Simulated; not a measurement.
# AgIO6H3, r2SCAN: a self-consistent calculation at fixed positions

Program: an electronic-structure code (development build), plane waves with its own PAW datasets. The cell is a known structure type with other elements put in, at an estimated volume, with no exact symmetry. It was generated, and needn't be a real material.

## Input

Lengths are in Å, energies in eV and positions fractional. Keys for the starting density, mixing and convergence are left out.

```yaml
crystal:
  lattice:
    - [4.808683, 0.0, 0.0]
    - [2.340239, 4.768382, 0.0]
    - [1.31472, 1.966255, 5.088994]
  atoms:
    - { symbol: Ag, position: [0.0, 0.0, 0.0] }
    - { symbol: I, position: [0.52212, 0.52248, 0.48254] }
    - { symbol: O, position: [0.7799, 0.4264, 0.7348] }
    - { symbol: O, position: [0.5422, 0.89, 0.3179] }
    - { symbol: O, position: [0.5049, 0.1288, 0.6672] }
    - { symbol: H, position: [0.692883, 0.131804, 0.69924] }
    - { symbol: O, position: [0.271, 0.5785, 0.2407] }
    - { symbol: O, position: [0.87, 0.3415, 0.2739] }
    - { symbol: H, position: [0.938767, 0.269294, 0.44834] }
    - { symbol: O, position: [0.1726, 0.6679, 0.7013] }
    - { symbol: H, position: [0.208726, 0.547688, 0.885459] }
kpoints:
  mp_grid: { grid: [4, 4, 4], shift: [0.0, 0.0, 0.5] }
magnetization:
  spin_polarized: false
scf:
  occupations: { method: cold, width: 0.2283 }
  lower_state_search: "off"
hamiltonian:
  pseudopotentials: { kind: paw }
  xc: r2scan
basis:
  ecutwfc: 500
```

## Result

- Free energy: -18577.1407 eV per cell, -1688.8310 eV per atom (its zero depends on the PAW datasets)
- Energy extrapolated to zero smearing: -18577.1319 eV per cell
- Valence electrons: 75
- k-points at the start of the run: 32
- Spin: not polarised

Electrons near each atom are the smooth valence density's integral over a sphere (radii in Å: Ag 1.40, I 1.40, O 0.95, H 0.66). The spheres may overlap, only waves up to 11 Å⁻¹ are summed, and the values aren't ionic charges.

| Atom | Electrons |
|---|---|
| Ag 1 | 17.94 |
| I 2 | 16.79 |
| O 3 | 5.74 |
| O 4 | 5.69 |
| O 5 | 5.87 |
| H 6 | 1.14 |
| O 7 | 5.72 |
| O 8 | 5.89 |
| H 9 | 1.11 |
| O 10 | 5.93 |
| H 11 | 1.03 |

Long-wave Fourier components of the smooth valence density, as its integral over the cell times exp(-iG·r), in electrons:

| h k l | d, Å | Re | Im |
|---|---|---|---|
| 0 0 1 | 5.089 | -5.26 | -1.01 |
| 0 1 0 | 4.448 | -4.44 | 0.70 |
| 1 0 0 | 4.309 | -0.52 | 2.71 |
| 0 1 1 | 4.177 | 27.1 | 0.46 |
| 1 1 0 | 3.955 | 26.7 | -2.39 |
| 1 1 1 | 3.920 | -0.77 | 3.31 |
| 1 0 1 | 3.393 | 25.9 | -1.48 |
| 1 0 -1 | 3.193 | 26.5 | -4.07 |
| 0 1 -1 | 2.875 | 17.2 | -1.30 |
| 1 1 -1 | 2.673 | 10.5 | 2.10 |
| 0 1 2 | 2.660 | 8.34 | 0.20 |
| 1 1 2 | 2.640 | 24.4 | -2.01 |
| 1 2 1 | 2.632 | 11.9 | -0.82 |
| 1 -1 0 | 2.627 | 2.00 | 2.75 |

This state isn't known to be the ground state.
